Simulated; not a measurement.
# AuSr2Cl6, r2SCAN: a self-consistent calculation at fixed positions

Program: an electronic-structure code (development build), plane waves with its own PAW datasets. The cell is a known structure type with other elements put in, at an estimated volume. It was generated, and needn't be a real material.

## Input

Lengths are in Å, energies in eV and positions fractional. Keys for the starting density, mixing and convergence are left out.

```yaml
crystal:
  lattice:
    - [0.0, 4.916723, 4.916723]
    - [4.916723, 0.0, 4.916723]
    - [4.916723, 4.916723, 0.0]
  atoms:
    - { symbol: Au, position: [0.0, 0.0, 0.0] }
    - { symbol: Sr, position: [0.25, 0.25, 0.25] }
    - { symbol: Sr, position: [0.75, 0.75, 0.75] }
    - { symbol: Cl, position: [0.77, 0.23, 0.23] }
    - { symbol: Cl, position: [0.23, 0.77, 0.23] }
    - { symbol: Cl, position: [0.23, 0.77, 0.77] }
    - { symbol: Cl, position: [0.77, 0.23, 0.77] }
    - { symbol: Cl, position: [0.23, 0.23, 0.77] }
    - { symbol: Cl, position: [0.77, 0.77, 0.23] }
kpoints:
  mp_grid: { grid: [3, 3, 3], shift: [0.0, 0.0, 0.0] }
magnetization:
  spin_polarized: false
scf:
  occupations: { method: fermi_dirac, width: 0.0258 }
  lower_state_search: "off"
hamiltonian:
  pseudopotentials: { kind: paw }
  xc: r2scan
basis:
  ecutwfc: 500
```

## Result

- Free energy: -26786.7547 eV per cell, -2976.3061 eV per atom (its zero depends on the PAW datasets)
- Energy extrapolated to zero smearing: -26786.7414 eV per cell
- Valence electrons: 81
- k-points at the start of the run: 4
- Spin: not polarised

Electrons near each atom are the smooth valence density's integral over a sphere (radii in Å: Au 1.40, Sr 1.40, Cl 1.28). The spheres may overlap, only waves up to 11 Å⁻¹ are summed, and the values aren't ionic charges.

| Atom | Electrons |
|---|---|
| Au 1 | 18.67 |
| Sr 2 | 7.82 |
| Sr 3 | 7.82 |
| Cl 4 | 6.37 |
| Cl 5 | 6.37 |
| Cl 6 | 6.37 |
| Cl 7 | 6.37 |
| Cl 8 | 6.37 |
| Cl 9 | 6.37 |

Long-wave Fourier components of the smooth valence density, as its integral over the cell times exp(-iG·r), in electrons:

| h k l | d, Å | Re | Im |
|---|---|---|---|
| 0 0 1 | 5.677 | 20.6 | 0.00 |
| 0 1 0 | 5.677 | 20.6 | 0.00 |
| 1 0 0 | 5.677 | 20.6 | 0.00 |
| 1 1 1 | 5.677 | 20.6 | 0.00 |
| 0 1 1 | 4.917 | 13.4 | 0.00 |
| 1 0 1 | 4.917 | 13.4 | 0.00 |
| 1 1 0 | 4.917 | 13.4 | 0.00 |
| 0 1 -1 | 3.477 | 15.7 | 0.00 |
| 1 0 -1 | 3.477 | 15.7 | 0.00 |
| 1 1 2 | 3.477 | 15.7 | 0.00 |
| 1 2 1 | 3.477 | 15.7 | 0.00 |
| 1 -1 0 | 3.477 | 15.7 | 0.00 |
| 2 1 1 | 3.477 | 15.7 | 0.00 |
| 0 1 2 | 2.965 | 10.8 | 0.00 |

This state isn't known to be the ground state.
